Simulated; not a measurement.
# Se2HAu, r2SCAN: a self-consistent calculation at fixed positions

Program: an electronic-structure code (development build), plane waves with its own PAW datasets. The cell is a known structure type with other elements put in, then strained and with its atoms displaced. It was generated, and needn't be a real material.

## Input

Lengths are in Å, energies in eV and positions fractional. Keys for the starting density, mixing and convergence are left out.

```yaml
crystal:
  lattice:
    - [3.756331, 0.04943, -0.143319]
    - [-1.835358, 3.193478, 0.192956]
    - [-2.116499, 1.294876, 6.444597]
  atoms:
    - { symbol: Se, position: [0.004942, 0.9815, 0.997314] }
    - { symbol: Se, position: [0.142934, 0.847807, 0.389873] }
    - { symbol: H, position: [0.73218, 0.248526, 0.216649] }
    - { symbol: Au, position: [0.274394, 0.735718, 0.782776] }
kpoints:
  mp_grid: { grid: [6, 6, 3], shift: [0.0, 0.0, 0.5] }
magnetization:
  spin_polarized: false
scf:
  occupations: { method: fermi_dirac }
  lower_state_search: "off"
hamiltonian:
  pseudopotentials: { kind: paw }
  xc: r2scan
basis:
  ecutwfc: 500
```

## Result

- Free energy: -24132.6607 eV per cell, -6033.1652 eV per atom (its zero depends on the PAW datasets)
- Energy extrapolated to zero smearing: -24132.6217 eV per cell
- Valence electrons: 52
- k-points at the start of the run: 56
- Spin: not polarised

Electrons near each atom are the smooth valence density's integral over a sphere (radii in Å: Se 1.40, H 0.66, Au 1.40). The spheres may overlap, only waves up to 11 Å⁻¹ are summed, and the values aren't ionic charges.

| Atom | Electrons |
|---|---|
| Se 1 | 15.11 |
| Se 2 | 14.89 |
| H 3 | 0.44 |
| Au 4 | 17.94 |

Long-wave Fourier components of the smooth valence density, as its integral over the cell times exp(-iG·r), in electrons:

| h k l | d, Å | Re | Im |
|---|---|---|---|
| 0 0 1 | 6.304 | 6.88 | 6.64 |
| 1 0 0 | 3.216 | 16.3 | -20.8 |
| 1 -1 -1 | 3.205 | 20.8 | 16.2 |
| 0 0 2 | 3.152 | 1.53 | 16.1 |
| 1 0 -1 | 3.128 | -1.40 | 9.96 |
| 0 1 0 | 3.125 | 16.3 | 21.8 |
| 0 1 1 | 3.115 | -0.76 | -8.26 |
| 1 -1 0 | 2.932 | -4.13 | -9.04 |
| 1 -1 -2 | 2.787 | 11.1 | 0.82 |
| 1 0 1 | 2.659 | 10.4 | -1.66 |
| 0 1 -1 | 2.564 | 10.3 | 1.31 |
| 0 1 2 | 2.548 | -0.48 | -0.66 |
| 1 0 -2 | 2.515 | 0.68 | 1.20 |
| 1 -1 1 | 2.321 | 1.33 | -0.57 |

This state isn't known to be the ground state.
